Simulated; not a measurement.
# Se8Y4K2Cu2, r2SCAN: a self-consistent calculation at fixed positions

Program: an electronic-structure code (development build), plane waves with its own PAW datasets. The cell is a known structure type with other elements put in, at an estimated volume. It was generated, and needn't be a real material.

## Input

Lengths are in Å, energies in eV and positions fractional. Keys for the starting density, mixing and convergence are left out.

```yaml
crystal:
  lattice:
    - [4.034436, 0.0, 0.0]
    - [2.017218, -6.819449, 0.0]
    - [0.0, 0.0, -13.969011]
  atoms:
    - { symbol: Se, position: [0.26425, 0.4715, 0.38935] }
    - { symbol: Se, position: [0.73575, 0.5285, 0.88935] }
    - { symbol: Se, position: [0.73575, 0.5285, 0.61065] }
    - { symbol: Se, position: [0.26425, 0.4715, 0.11065] }
    - { symbol: "Y", position: [0.36578, 0.26844, 0.93685] }
    - { symbol: "Y", position: [0.63422, 0.73156, 0.43685] }
    - { symbol: "Y", position: [0.63422, 0.73156, 0.06315] }
    - { symbol: "Y", position: [0.36578, 0.26844, 0.56315] }
    - { symbol: Se, position: [0.0, 0.0, 0.0] }
    - { symbol: Se, position: [0.0, 0.0, 0.5] }
    - { symbol: K, position: [0.11015, 0.7797, 0.75] }
    - { symbol: K, position: [0.88985, 0.2203, 0.25] }
    - { symbol: Se, position: [0.43252, 0.13496, 0.75] }
    - { symbol: Se, position: [0.56748, 0.86504, 0.25] }
    - { symbol: Cu, position: [0.83744, 0.32512, 0.75] }
    - { symbol: Cu, position: [0.16256, 0.67488, 0.25] }
kpoints:
  mp_grid: { grid: [5, 3, 2], shift: [0.0, 0.5, 0.5] }
magnetization:
  spin_polarized: false
scf:
  occupations: { method: fermi_dirac }
  lower_state_search: "off"
hamiltonian:
  pseudopotentials: { kind: paw }
  xc: r2scan
basis:
  ecutwfc: 500
```

## Result

- Free energy: -75639.2436 eV per cell, -4727.4527 eV per atom (its zero depends on the PAW datasets)
- Energy extrapolated to zero smearing: -75639.2428 eV per cell
- Valence electrons: 228
- k-points at the start of the run: 8
- Spin: not polarised

Electrons near each atom are the smooth valence density's integral over a sphere (radii in Å: Se 1.40, Y 1.40, K 1.40, Cu 1.40). The spheres may overlap, only waves up to 11 Å⁻¹ are summed, and the values aren't ionic charges.

| Atom | Electrons |
|---|---|
| Se 1 | 15.30 |
| Se 2 | 15.30 |
| Se 3 | 15.30 |
| Se 4 | 15.30 |
| Y 5 | 8.85 |
| Y 6 | 8.85 |
| Y 7 | 8.85 |
| Y 8 | 8.85 |
| Se 9 | 15.18 |
| Se 10 | 15.18 |
| K 11 | 7.91 |
| K 12 | 7.91 |
| Se 13 | 15.28 |
| Se 14 | 15.28 |
| Cu 15 | 18.75 |
| Cu 16 | 18.75 |

Long-wave Fourier components of the smooth valence density, as its integral over the cell times exp(-iG·r), in electrons:

| h k l | d, Å | Re | Im |
|---|---|---|---|
| 0 0 2 | 6.984 | -15.1 | 0.00 |
| 0 1 0 | 6.819 | -26.7 | 0.00 |
| 0 1 1 | 6.128 | 45.2 | 0.00 |
| 0 1 -1 | 6.128 | -45.2 | 0.00 |
| 0 1 2 | 4.879 | 9.85 | 0.00 |
| 0 1 -2 | 4.879 | 9.85 | 0.00 |
| 1 0 0 | 3.869 | 6.31 | 0.00 |
| 1 1 0 | 3.869 | 6.31 | 0.00 |
| 0 1 3 | 3.845 | -18.8 | 0.00 |
| 0 1 -3 | 3.845 | 18.8 | 0.00 |
| 1 0 1 | 3.728 | -33.4 | 0.00 |
| 1 0 -1 | 3.728 | 33.4 | 0.00 |
| 1 1 1 | 3.728 | 33.4 | 0.00 |
| 1 1 -1 | 3.728 | -33.4 | 0.00 |

This state isn't known to be the ground state.
